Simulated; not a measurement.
# TiRb2Br6, r2SCAN: a self-consistent calculation at fixed positions

Program: an electronic-structure code (development build), plane waves with its own PAW datasets. The cell is a known structure type with other elements put in, at an estimated volume. It was generated, and needn't be a real material.

## Input

Lengths are in Å, energies in eV and positions fractional. Keys for the starting density, mixing and convergence are left out.

```yaml
crystal:
  lattice:
    - [0.0, 5.156985, 5.156985]
    - [5.156985, 0.0, 5.156985]
    - [5.156985, 5.156985, 0.0]
  atoms:
    - { symbol: Ti, position: [0.0, 0.0, 0.0] }
    - { symbol: Rb, position: [0.25, 0.25, 0.25] }
    - { symbol: Rb, position: [0.75, 0.75, 0.75] }
    - { symbol: Br, position: [0.765, 0.235, 0.235] }
    - { symbol: Br, position: [0.235, 0.765, 0.235] }
    - { symbol: Br, position: [0.235, 0.765, 0.765] }
    - { symbol: Br, position: [0.765, 0.235, 0.765] }
    - { symbol: Br, position: [0.235, 0.235, 0.765] }
    - { symbol: Br, position: [0.765, 0.765, 0.235] }
kpoints:
  mp_grid: { grid: [3, 3, 3], shift: [0.0, 0.0, 0.0] }
magnetization:
  spin_polarized: false
scf:
  occupations: { method: fermi_dirac }
  lower_state_search: "off"
hamiltonian:
  pseudopotentials: { kind: paw }
  xc: r2scan
basis:
  ecutwfc: 500
```

## Result

- Free energy: -25832.5631 eV per cell, -2870.2848 eV per atom (its zero depends on the PAW datasets)
- Energy extrapolated to zero smearing: -25832.5630 eV per cell
- Valence electrons: 72
- k-points at the start of the run: 4
- Spin: not polarised

Electrons near each atom are the smooth valence density's integral over a sphere (radii in Å: Ti 1.40, Rb 1.40, Br 1.40). The spheres may overlap, only waves up to 11 Å⁻¹ are summed, and the values aren't ionic charges.

| Atom | Electrons |
|---|---|
| Ti 1 | 11.14 |
| Rb 2 | 7.45 |
| Rb 3 | 7.45 |
| Br 4 | 6.17 |
| Br 5 | 6.17 |
| Br 6 | 6.17 |
| Br 7 | 6.17 |
| Br 8 | 6.17 |
| Br 9 | 6.17 |

Long-wave Fourier components of the smooth valence density, as its integral over the cell times exp(-iG·r), in electrons:

| h k l | d, Å | Re | Im |
|---|---|---|---|
| 0 0 1 | 5.955 | 13.3 | 0.00 |
| 0 1 0 | 5.955 | 13.3 | 0.00 |
| 1 0 0 | 5.955 | 13.3 | 0.00 |
| 1 1 1 | 5.955 | 13.3 | 0.00 |
| 0 1 1 | 5.157 | 7.19 | 0.00 |
| 1 0 1 | 5.157 | 7.19 | 0.00 |
| 1 1 0 | 5.157 | 7.19 | 0.00 |
| 0 1 -1 | 3.647 | 10.9 | 0.00 |
| 1 0 -1 | 3.647 | 10.9 | 0.00 |
| 1 1 2 | 3.647 | 10.9 | 0.00 |
| 1 2 1 | 3.647 | 10.9 | 0.00 |
| 1 -1 0 | 3.647 | 10.9 | 0.00 |
| 2 1 1 | 3.647 | 10.9 | 0.00 |
| 0 1 2 | 3.110 | 6.76 | 0.00 |

This state isn't known to be the ground state.
